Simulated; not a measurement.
# Rb2Pt2F8, revPBE: a self-consistent calculation at fixed positions

Program: an electronic-structure code (development build), plane waves with its own PAW datasets. The cell is a known structure type with other elements put in, then strained and with its atoms displaced. It was generated, and needn't be a real material.

## Input

Lengths are in Å, energies in eV and positions fractional. Keys for the starting density, mixing and convergence are left out.

```yaml
crystal:
  lattice:
    - [5.302029, -0.057297, -0.037694]
    - [-0.057297, 5.199231, -0.004026]
    - [-0.046158, -0.004931, 6.251962]
  atoms:
    - { symbol: Rb, position: [0.99544, 0.485472, 0.490708] }
    - { symbol: Rb, position: [0.505, 0.977033, 0.513089] }
    - { symbol: Pt, position: [0.97892, 0.993678, 0.00242] }
    - { symbol: Pt, position: [0.519232, 0.486722, 0.989245] }
    - { symbol: F, position: [0.291422, 0.221369, 0.988451] }
    - { symbol: F, position: [0.782658, 0.285188, 0.999007] }
    - { symbol: F, position: [0.729597, 0.784326, 0.992171] }
    - { symbol: F, position: [0.243186, 0.717037, 0.986671] }
    - { symbol: F, position: [0.999847, 0.013678, 0.291413] }
    - { symbol: F, position: [0.517843, 0.5049, 0.708834] }
    - { symbol: F, position: [0.983731, 0.9886, 0.72273] }
    - { symbol: F, position: [0.493916, 0.497271, 0.280415] }
kpoints:
  mp_grid: { grid: [4, 4, 3], shift: [0.0, 0.5, 0.0] }
magnetization:
  spin_polarized: false
scf:
  occupations: { method: fermi_dirac, width: 0.0112 }
  lower_state_search: "off"
hamiltonian:
  pseudopotentials: { kind: paw }
  xc: revpbe
basis:
  ecutwfc: 420
```

## Result

- Free energy: -38078.2762 eV per cell, -3173.1897 eV per atom (its zero depends on the PAW datasets)
- Energy extrapolated to zero smearing: -38078.2761 eV per cell
- Valence electrons: 110
- k-points at the start of the run: 24
- Spin: not polarised

Electrons near each atom are the smooth valence density's integral over a sphere (radii in Å: Rb 1.40, Pt 1.40, F 0.96). The spheres may overlap, only waves up to 11 Å⁻¹ are summed, and the values aren't ionic charges.

| Atom | Electrons |
|---|---|
| Rb 1 | 7.47 |
| Rb 2 | 7.48 |
| Pt 3 | 19.11 |
| Pt 4 | 19.17 |
| F 5 | 6.91 |
| F 6 | 7.04 |
| F 7 | 7.11 |
| F 8 | 6.84 |
| F 9 | 6.86 |
| F 10 | 6.91 |
| F 11 | 6.91 |
| F 12 | 6.84 |

Long-wave Fourier components of the smooth valence density, as its integral over the cell times exp(-iG·r), in electrons:

| h k l | d, Å | Re | Im |
|---|---|---|---|
| 0 0 1 | 6.252 | 37.6 | 2.39 |
| 1 0 0 | 5.301 | -0.87 | 5.25 |
| 0 1 0 | 5.198 | -0.21 | -0.30 |
| 1 0 -1 | 4.072 | 0.29 | 4.52 |
| 1 0 1 | 4.014 | -1.70 | 0.93 |
| 0 1 -1 | 4.000 | 1.63 | -0.79 |
| 0 1 1 | 3.994 | -1.52 | -0.90 |
| 1 -1 0 | 3.753 | 37.8 | 0.55 |
| 1 1 0 | 3.671 | 37.7 | 0.45 |
| 1 -1 -1 | 3.230 | 24.7 | -2.67 |
| 1 -1 1 | 3.205 | 26.5 | -1.45 |
| 1 1 -1 | 3.182 | 26.1 | 2.46 |
| 1 1 1 | 3.150 | 25.0 | 2.77 |
| 0 0 2 | 3.126 | 32.9 | 3.52 |

This state isn't known to be the ground state.
